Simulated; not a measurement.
# CsF6Pb, r2SCAN: a self-consistent calculation at fixed positions

Program: an electronic-structure code (development build), plane waves with its own PAW datasets. The cell is a crystal's, with a point defect. It was generated, and needn't be a real material.

## Input

Lengths are in Å, energies in eV and positions fractional. Keys for the starting density, mixing and convergence are left out.

```yaml
crystal:
  lattice:
    - [4.206087, 2.491377, 2.794528]
    - [-4.01096, 2.313701, 2.661481]
    - [-0.056308, -4.75436, 2.6859]
  atoms:
    - { symbol: Cs, position: [0.501131, 0.496967, 0.505395] }
    - { symbol: F, position: [0.713943, 0.792257, 0.103988] }
    - { symbol: F, position: [0.106657, 0.723205, 0.794659] }
    - { symbol: Pb, position: [0.785378, 0.084417, 0.718265] }
    - { symbol: F, position: [0.271983, 0.207297, 0.876886] }
    - { symbol: F, position: [0.920664, 0.279568, 0.232719] }
    - { symbol: F, position: [0.211303, 0.892206, 0.278534] }
    - { symbol: F, position: [0.989998, 0.005828, 0.989394] }
kpoints:
  mp_grid: { grid: [3, 4, 4], shift: [0.5, 0.0, 0.5] }
magnetization:
  spin_polarized: false
scf:
  occupations: { method: fermi_dirac }
  lower_state_search: "off"
hamiltonian:
  pseudopotentials: { kind: paw }
  xc: r2scan
total_charge: 2
basis:
  ecutwfc: 500
```

## Result

- Free energy: -22454.1507 eV per cell, -2806.7688 eV per atom (its zero depends on the PAW datasets)
- Energy extrapolated to zero smearing: -22453.9142 eV per cell
- Valence electrons: 63
- k-points at the start of the run: 24
- Spin: not polarised

Electrons near each atom are the smooth valence density's integral over a sphere (radii in Å: Cs 1.40, F 0.96, Pb 1.40). The spheres may overlap, only waves up to 11 Å⁻¹ are summed, and the values aren't ionic charges.

| Atom | Electrons |
|---|---|
| Cs 1 | 6.57 |
| F 2 | 6.36 |
| F 3 | 6.34 |
| Pb 4 | 11.87 |
| F 5 | 6.38 |
| F 6 | 6.37 |
| F 7 | 6.30 |
| F 8 | 6.53 |

Long-wave Fourier components of the smooth valence density, as its integral over the cell times exp(-iG·r), in electrons:

| h k l | d, Å | Re | Im |
|---|---|---|---|
| 1 0 0 | 5.511 | 12.5 | 3.68 |
| 0 0 1 | 5.343 | 9.28 | 5.08 |
| 0 1 0 | 5.245 | 15.6 | -1.67 |
| 1 0 -1 | 4.202 | 10.8 | -1.16 |
| 1 -1 0 | 4.104 | 7.75 | 4.96 |
| 0 1 -1 | 4.048 | 5.72 | -2.11 |
| 1 1 0 | 3.554 | 12.9 | 2.03 |
| 1 0 1 | 3.552 | 9.08 | -0.55 |
| 0 1 1 | 3.498 | 12.9 | 4.81 |
| 1 1 -1 | 3.287 | 10.8 | -1.99 |
| 1 -1 -1 | 3.271 | 10.2 | -0.54 |
| 1 -1 1 | 3.238 | 7.48 | 0.64 |
| 2 0 0 | 2.755 | -8.91 | -0.47 |
| 1 1 1 | 2.713 | -22.0 | 1.43 |

This state isn't known to be the ground state.
